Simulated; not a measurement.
# Hg2Cs4Se4Cl, PBE with spin-orbit coupling: a self-consistent calculation at fixed positions

Program: an electronic-structure code (development build), plane waves with its own PAW datasets. The cell is a crystal's, with a point defect. It was generated, and needn't be a real material.

## Input

Lengths are in Å, energies in eV and positions fractional. Keys for the starting density, mixing and convergence are left out.

```yaml
crystal:
  lattice:
    - [8.269542, 0.03208, -0.058522]
    - [0.040489, 10.50879, 0.006123]
    - [-0.033685, 0.002792, 4.814828]
  atoms:
    - { symbol: Hg, position: [0.501307, 0.509388, 0.962353] }
    - { symbol: Hg, position: [0.002564, 0.99935, 0.990948] }
    - { symbol: Cs, position: [0.391744, 0.847183, 0.489106] }
    - { symbol: Cs, position: [0.605214, 0.157863, 0.525334] }
    - { symbol: Cs, position: [0.875341, 0.664332, 0.486947] }
    - { symbol: Cs, position: [0.10521, 0.33725, 0.488505] }
    - { symbol: Se, position: [0.227946, 0.580401, 0.99585] }
    - { symbol: Se, position: [0.779198, 0.395768, 0.971028] }
    - { symbol: Se, position: [0.730055, 0.902123, 0.029717] }
    - { symbol: Se, position: [0.276509, 0.096189, 0.003182] }
    - { symbol: Cl, position: [0.506214, 0.552128, 0.516012] }
kpoints:
  mp_grid: { grid: [2, 2, 4], shift: [0.5, 0.5, 0.5] }
magnetization:
  noncollinear: true
  spin_orbit: true
scf:
  occupations: { method: fermi_dirac }
hamiltonian:
  pseudopotentials: { kind: paw_fr }
  xc: pbe
basis:
  ecutwfc: 420
```

## Result

- Free energy: -73372.5989 eV per cell, -6670.2363 eV per atom (its zero depends on the PAW datasets)
- Energy extrapolated to zero smearing: -73372.5176 eV per cell
- Valence electrons: 147
- k-points at the start of the run: 8
- Spin: spinor wavefunctions, with every site's spin moment under 0.01 μB

Electrons near each atom are the smooth valence density's integral over a sphere (radii in Å: Hg 1.40, Cs 1.40, Se 1.40, Cl 1.28). The spheres may overlap, only waves up to 11 Å⁻¹ are summed, and the values aren't ionic charges.

| Atom | Electrons |
|---|---|
| Hg 1 | 18.87 |
| Hg 2 | 18.62 |
| Cs 3 | 6.70 |
| Cs 4 | 6.70 |
| Cs 5 | 6.70 |
| Cs 6 | 6.71 |
| Se 7 | 15.04 |
| Se 8 | 14.94 |
| Se 9 | 14.99 |
| Se 10 | 14.98 |
| Cl 11 | 6.39 |

Long-wave Fourier components of the smooth valence density, as its integral over the cell times exp(-iG·r), in electrons:

| h k l | d, Å | Re | Im |
|---|---|---|---|
| 0 1 0 | 10.508 | -6.01 | 1.42 |
| 1 0 0 | 8.269 | -6.45 | 0.69 |
| 1 1 0 | 6.523 | 20.9 | -3.43 |
| 1 -1 0 | 6.474 | 24.1 | 3.67 |
| 0 2 0 | 5.254 | 48.8 | -3.26 |
| 0 0 1 | 4.814 | 58.7 | 4.94 |
| 1 2 0 | 4.450 | -40.8 | 2.51 |
| 1 -2 0 | 4.419 | 32.2 | -11.0 |
| 0 1 1 | 4.379 | 7.71 | -9.25 |
| 0 1 -1 | 4.375 | 1.36 | 4.76 |
| 1 0 -1 | 4.186 | 6.60 | 2.19 |
| 1 0 1 | 4.135 | 5.56 | -4.38 |
| 2 0 0 | 4.134 | -11.0 | 1.17 |
| 1 1 -1 | 3.893 | 23.2 | -6.37 |

This state isn't known to be the ground state.
